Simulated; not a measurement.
# Ag6In2Se6, a composed functional: a self-consistent calculation at fixed positions

Program: an electronic-structure code (development build), plane waves with its own PAW datasets. The cell is a known structure type with other elements put in, at an estimated volume. It was generated, and needn't be a real material.

## Input

Lengths are in Å, energies in eV and positions fractional. Keys for the starting density, mixing and convergence are left out.

```yaml
crystal:
  lattice:
    - [5.59946, 3.232852, 3.001549]
    - [-5.59946, 3.232852, 3.001549]
    - [0.0, -6.465703, 3.001549]
  atoms:
    - { symbol: Ag, position: [0.4749, 0.2908, 0.9276] }
    - { symbol: Ag, position: [0.9276, 0.4749, 0.2908] }
    - { symbol: Ag, position: [0.2908, 0.9276, 0.4749] }
    - { symbol: Ag, position: [0.4276, 0.7908, 0.9749] }
    - { symbol: Ag, position: [0.7908, 0.9749, 0.4276] }
    - { symbol: Ag, position: [0.9749, 0.4276, 0.7908] }
    - { symbol: In, position: [0.0, 0.0, 0.0] }
    - { symbol: In, position: [0.5, 0.5, 0.5] }
    - { symbol: Se, position: [0.5887, 0.2558, 0.2835] }
    - { symbol: Se, position: [0.2835, 0.5887, 0.2558] }
    - { symbol: Se, position: [0.2558, 0.2835, 0.5887] }
    - { symbol: Se, position: [0.7835, 0.7558, 0.0887] }
    - { symbol: Se, position: [0.7558, 0.0887, 0.7835] }
    - { symbol: Se, position: [0.0887, 0.7835, 0.7558] }
kpoints:
  mp_grid: { grid: [3, 3, 3], shift: [0.5, 0.5, 0.5] }
magnetization:
  spin_polarized: false
scf:
  occupations: { method: methfessel_paxton, width: 0.0275 }
  lower_state_search: "off"
hamiltonian:
  pseudopotentials: { kind: paw }
  xc: { exchange: { slater: 0.27, rpw86: 0.73 }, correlation: pbe }
basis:
  ecutwfc: 420
```

## Result

- Free energy: -89362.8237 eV per cell, -6383.0588 eV per atom (its zero depends on the PAW datasets)
- Energy extrapolated to zero smearing: -89362.8237 eV per cell
- Valence electrons: 236
- k-points at the start of the run: 6
- Spin: not polarised

Electrons near each atom are the smooth valence density's integral over a sphere (radii in Å: Ag 1.40, In 1.40, Se 1.40). The spheres may overlap, only waves up to 11 Å⁻¹ are summed, and the values aren't ionic charges.

| Atom | Electrons |
|---|---|
| Ag 1 | 18.00 |
| Ag 2 | 18.00 |
| Ag 3 | 18.00 |
| Ag 4 | 18.00 |
| Ag 5 | 18.00 |
| Ag 6 | 18.00 |
| In 7 | 11.79 |
| In 8 | 11.79 |
| Se 9 | 15.17 |
| Se 10 | 15.17 |
| Se 11 | 15.17 |
| Se 12 | 15.17 |
| Se 13 | 15.17 |
| Se 14 | 15.17 |

Long-wave Fourier components of the smooth valence density, as its integral over the cell times exp(-iG·r), in electrons:

| h k l | d, Å | Re | Im |
|---|---|---|---|
| 0 1 -1 | 5.599 | -14.7 | 0.00 |
| 1 0 -1 | 5.599 | -14.7 | 0.00 |
| 1 -1 0 | 5.599 | -14.7 | 0.00 |
| 0 1 1 | 4.084 | 10.2 | 29.2 |
| 1 0 1 | 4.084 | 10.2 | 29.2 |
| 1 1 0 | 4.084 | 10.2 | 29.2 |
| 0 2 -1 | 3.395 | -28.5 | 12.1 |
| 2 0 -1 | 3.395 | 28.5 | -12.1 |
| 1 -2 0 | 3.395 | 28.5 | 12.1 |
| 2 -1 0 | 3.395 | -28.5 | 12.1 |
| 1 0 -2 | 3.395 | -28.5 | -12.1 |
| 0 1 -2 | 3.395 | 28.5 | 12.1 |
| 0 2 0 | 3.300 | 0.94 | 33.5 |
| 2 0 0 | 3.300 | 0.94 | 33.5 |

This state isn't known to be the ground state.
